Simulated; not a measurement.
# Au4Yb4Mg4, r2SCAN: a self-consistent calculation at fixed positions

Program: an electronic-structure code (development build), plane waves with its own PAW datasets. The cell is strained, with displaced atoms. It was generated, and needn't be a real material.

## Input

Lengths are in Å, energies in eV and positions fractional. Keys for the starting density, mixing and convergence are left out.

```yaml
crystal:
  lattice:
    - [7.140327, 0.045656, -0.084029]
    - [0.026971, 4.175793, 0.000264]
    - [-0.09839, 0.000523, 8.715625]
  atoms:
    - { symbol: Au, position: [0.259822, 0.251698, 0.380139] }
    - { symbol: Au, position: [0.231164, 0.706072, 0.868605] }
    - { symbol: Au, position: [0.813783, 0.331177, 0.091973] }
    - { symbol: Au, position: [0.726888, 0.684065, 0.613876] }
    - { symbol: Yb, position: [0.044537, 0.269708, 0.69436] }
    - { symbol: Yb, position: [0.434991, 0.742522, 0.159677] }
    - { symbol: Yb, position: [0.586422, 0.279075, 0.806706] }
    - { symbol: Yb, position: [0.950769, 0.795636, 0.367401] }
    - { symbol: Mg, position: [0.144074, 0.295817, 0.059465] }
    - { symbol: Mg, position: [0.398056, 0.78619, 0.55681] }
    - { symbol: Mg, position: [0.623363, 0.252631, 0.422663] }
    - { symbol: Mg, position: [0.840327, 0.853213, 0.963853] }
kpoints:
  mp_grid: { grid: [3, 4, 2], shift: [0.5, 0.5, 0.0] }
magnetization:
  spin_polarized: false
scf:
  occupations: { method: fermi_dirac }
  lower_state_search: standard
hamiltonian:
  pseudopotentials: { kind: paw }
  xc: r2scan
basis:
  ecutwfc: 500
```

## Result

- Free energy: -115588.4822 eV per cell, -9632.3735 eV per atom (its zero depends on the PAW datasets)
- Energy extrapolated to zero smearing: -115588.2658 eV per cell
- Valence electrons: 212
- k-points at the start of the run: 12
- Spin: not polarised

Electrons near each atom are the smooth valence density's integral over a sphere (radii in Å: Au 1.40, Yb 1.40, Mg 1.40). The spheres may overlap, only waves up to 11 Å⁻¹ are summed, and the values aren't ionic charges.

| Atom | Electrons |
|---|---|
| Au 1 | 18.01 |
| Au 2 | 18.03 |
| Au 3 | 18.12 |
| Au 4 | 18.17 |
| Yb 5 | 22.08 |
| Yb 6 | 22.03 |
| Yb 7 | 22.15 |
| Yb 8 | 22.06 |
| Mg 9 | 9.34 |
| Mg 10 | 9.22 |
| Mg 11 | 9.16 |
| Mg 12 | 9.45 |

Long-wave Fourier components of the smooth valence density, as its integral over the cell times exp(-iG·r), in electrons:

| h k l | d, Å | Re | Im |
|---|---|---|---|
| 0 0 1 | 8.714 | -1.55 | 7.10 |
| 1 0 0 | 7.138 | 5.02 | 3.32 |
| 1 0 -1 | 5.586 | 2.19 | -1.60 |
| 1 0 1 | 5.461 | -14.1 | -1.23 |
| 0 0 2 | 4.357 | -7.65 | 2.76 |
| 0 1 0 | 4.176 | -14.4 | -1.86 |
| 0 1 1 | 3.766 | 10.8 | -12.3 |
| 0 1 -1 | 3.765 | -25.4 | 4.79 |
| 1 0 -2 | 3.758 | -11.5 | 0.52 |
| 1 0 2 | 3.681 | 21.1 | 14.3 |
| 1 1 0 | 3.625 | 7.02 | -10.3 |
| 1 -1 0 | 3.584 | 0.86 | 5.55 |
| 2 0 0 | 3.569 | -0.70 | 1.58 |
| 1 1 -1 | 3.360 | 25.8 | -9.54 |

This state isn't known to be the ground state.
